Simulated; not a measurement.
# PtGa, r2SCAN: a self-consistent calculation at fixed positions

Program: an electronic-structure code (development build), plane waves with its own PAW datasets. The cell is a known structure type with other elements put in, at an estimated volume. It was generated, and needn't be a real material.

## Input

Lengths are in Å, energies in eV and positions fractional. Keys for the starting density, mixing and convergence are left out.

```yaml
crystal:
  lattice:
    - [3.342496, 0.0, 0.0]
    - [0.0, 3.342496, 0.0]
    - [0.0, 0.0, 3.342496]
  atoms:
    - { symbol: Pt, position: [0.0, 0.0, 0.0] }
    - { symbol: Ga, position: [0.5, 0.5, 0.5] }
kpoints:
  mp_grid: { grid: [5, 5, 5], shift: [0.0, 0.0, 0.0] }
magnetization:
  spin_polarized: false
scf:
  occupations: { method: cold, width: 0.0101 }
  lower_state_search: "off"
hamiltonian:
  pseudopotentials: { kind: paw }
  xc: r2scan
basis:
  ecutwfc: 500
```

## Result

- Free energy: -16327.3165 eV per cell, -8163.6583 eV per atom (its zero depends on the PAW datasets)
- Energy extrapolated to zero smearing: -16327.3165 eV per cell
- Valence electrons: 31
- k-points at the start of the run: 10
- Spin: not polarised

Electrons near each atom are the smooth valence density's integral over a sphere (radii in Å: Pt 1.40, Ga 1.40). The spheres may overlap, only waves up to 11 Å⁻¹ are summed, and the values aren't ionic charges.

| Atom | Electrons |
|---|---|
| Pt 1 | 16.79 |
| Ga 2 | 11.76 |

Long-wave Fourier components of the smooth valence density, as the integral over the cell of the density times exp(-iG·r), in electrons:

| h k l | d, Å | Re | Im |
|---|---|---|---|
| 0 0 1 | 3.342 | 2.40 | 0.00 |
| 0 1 0 | 3.342 | 2.40 | 0.00 |
| 1 0 0 | 3.342 | 2.40 | 0.00 |
| 0 1 1 | 2.364 | 16.1 | 0.00 |
| 0 1 -1 | 2.364 | 16.1 | 0.00 |
| 1 0 1 | 2.364 | 16.1 | 0.00 |
| 1 0 -1 | 2.364 | 16.1 | 0.00 |
| 1 1 0 | 2.364 | 16.1 | 0.00 |
| 1 -1 0 | 2.364 | 16.1 | 0.00 |
| 1 1 1 | 1.930 | -0.77 | 0.00 |
| 1 1 -1 | 1.930 | -0.77 | 0.00 |
| 1 -1 1 | 1.930 | -0.77 | 0.00 |
| 1 -1 -1 | 1.930 | -0.77 | 0.00 |
| 0 0 2 | 1.671 | 10.5 | 0.00 |

This state isn't known to be the ground state.
